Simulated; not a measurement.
# Ge2Cd2Ba, PBE: a self-consistent calculation at fixed positions

Program: an electronic-structure code (development build), plane waves with its own PAW datasets. The cell is strained, with displaced atoms. It was generated, and needn't be a real material.

## Input

Lengths are in Å, energies in eV and positions fractional. Keys for the starting density, mixing and convergence are left out.

```yaml
crystal:
  lattice:
    - [-0.027698, 4.793399, 0.059079]
    - [4.630804, -0.027698, 0.0083]
    - [2.291403, 2.310611, -5.295966]
  atoms:
    - { symbol: Ge, position: [0.390739, 0.383603, 0.214321] }
    - { symbol: Ge, position: [0.590948, 0.605386, 0.775843] }
    - { symbol: Cd, position: [0.732084, 0.241481, 0.517543] }
    - { symbol: Cd, position: [0.250815, 0.7741, 0.466633] }
    - { symbol: Ba, position: [0.000966, 0.016417, 0.991402] }
kpoints:
  mp_grid: { grid: [4, 4, 4], shift: [0.0, 0.0, 0.0] }
magnetization:
  spin_polarized: false
scf:
  occupations: { method: gaussian, width: 0.0189 }
  lower_state_search: "off"
hamiltonian:
  pseudopotentials: { kind: paw }
  xc: pbe
basis:
  ecutwfc: 420
```

## Result

- Free energy: -31049.7854 eV per cell, -6209.9571 eV per atom (its zero depends on the PAW datasets)
- Energy extrapolated to zero smearing: -31049.7850 eV per cell
- Valence electrons: 78
- k-points at the start of the run: 36
- Spin: not polarised

Electrons near each atom are the smooth valence density's integral over a sphere (radii in Å: Ge 1.40, Cd 1.40, Ba 1.40). The spheres may overlap, only waves up to 11 Å⁻¹ are summed, and the values aren't ionic charges.

| Atom | Electrons |
|---|---|
| Ge 1 | 13.05 |
| Ge 2 | 13.04 |
| Cd 3 | 18.84 |
| Cd 4 | 18.85 |
| Ba 5 | 7.40 |

Long-wave Fourier components of the smooth valence density, as its integral over the cell times exp(-iG·r), in electrons:

| h k l | d, Å | Re | Im |
|---|---|---|---|
| 0 0 1 | 5.328 | -22.8 | -1.19 |
| 1 0 0 | 4.413 | -14.8 | -1.22 |
| 1 0 1 | 4.329 | -14.4 | -1.56 |
| 0 1 0 | 4.253 | -8.69 | -1.35 |
| 0 1 1 | 4.241 | -10.3 | -1.44 |
| 1 -1 0 | 3.350 | -4.13 | -2.09 |
| 1 1 1 | 3.310 | -4.41 | 0.72 |
| 1 0 -1 | 2.890 | 16.9 | 0.05 |
| 1 -1 -1 | 2.856 | 33.7 | 1.46 |
| 1 1 0 | 2.838 | 33.1 | 0.22 |
| 0 1 -1 | 2.824 | 5.40 | 0.22 |
| 1 0 2 | 2.819 | 19.4 | 2.50 |
| 1 -1 1 | 2.817 | 30.2 | 4.40 |
| 0 1 2 | 2.813 | 6.20 | 0.58 |

This state isn't known to be the ground state.
